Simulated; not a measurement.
# Se3Sc4Te, a composed functional: a self-consistent calculation at fixed positions

Program: an electronic-structure code (development build), plane waves with its own PAW datasets. The cell is a stack of two films. It was generated, and needn't be a real material.

## Input

Lengths are in Å, energies in eV and positions fractional. Keys for the starting density, mixing and convergence are left out.

```yaml
crystal:
  lattice:
    - [4.020736, 0.013976, -0.005383]
    - [2.022471, 3.483799, -0.014079]
    - [-0.017658, -0.043139, 13.249356]
  atoms:
    - { symbol: Se, position: [0.642615, 0.887911, 0.176857] }
    - { symbol: Se, position: [0.976252, 0.214277, 0.393099] }
    - { symbol: Se, position: [0.285414, 0.551338, 0.610897] }
    - { symbol: Sc, position: [0.971759, 0.207333, 0.056386] }
    - { symbol: Sc, position: [0.273636, 0.539985, 0.281901] }
    - { symbol: Sc, position: [0.652768, 0.86667, 0.506987] }
    - { symbol: Sc, position: [0.413416, 0.726112, 0.918288] }
    - { symbol: Te, position: [0.77195, 0.044982, 0.783706] }
kpoints:
  mp_grid: { grid: [5, 5, 2], shift: [0.0, 0.5, 0.0] }
magnetization:
  spin_polarized: false
scf:
  occupations: { method: fermi_dirac, width: 0.0103 }
  lower_state_search: "off"
hamiltonian:
  pseudopotentials: { kind: paw }
  xc: { exchange: b88, correlation: lda }
basis:
  ecutwfc: 420
```

## Result

- Free energy: -32275.8815 eV per cell, -4034.4852 eV per atom (its zero depends on the PAW datasets)
- Energy extrapolated to zero smearing: -32275.8804 eV per cell
- Valence electrons: 108
- k-points at the start of the run: 26
- Spin: not polarised

Electrons near each atom are the smooth valence density's integral over a sphere (radii in Å: Se 1.40, Sc 1.40, Te 1.40). The spheres may overlap, only waves up to 11 Å⁻¹ are summed, and the values aren't ionic charges.

| Atom | Electrons |
|---|---|
| Se 1 | 15.27 |
| Se 2 | 15.31 |
| Se 3 | 15.15 |
| Sc 4 | 9.60 |
| Sc 5 | 9.64 |
| Sc 6 | 9.56 |
| Sc 7 | 9.63 |
| Te 8 | 14.19 |

Long-wave Fourier components of the smooth valence density, as its integral over the cell times exp(-iG·r), in electrons:

| h k l | d, Å | Re | Im |
|---|---|---|---|
| 0 0 1 | 13.249 | -7.54 | -6.88 |
| 0 0 2 | 6.625 | -2.94 | -1.16 |
| 0 0 3 | 4.416 | -7.26 | 1.15 |
| 1 1 0 | 3.491 | 6.54 | 6.64 |
| 0 1 0 | 3.477 | 9.20 | 4.09 |
| 1 0 0 | 3.470 | -0.94 | 6.19 |
| 1 1 -1 | 3.381 | 14.5 | -22.7 |
| 1 1 1 | 3.371 | -13.0 | 5.16 |
| 0 1 -1 | 3.368 | 14.2 | 4.54 |
| 1 0 1 | 3.358 | -2.83 | 2.00 |
| 0 1 1 | 3.357 | 6.01 | 1.66 |
| 1 0 -1 | 3.356 | -6.54 | 12.8 |
| 0 0 4 | 3.312 | -8.22 | -2.48 |
| 1 1 -2 | 3.096 | -15.2 | -33.6 |

This state isn't known to be the ground state.
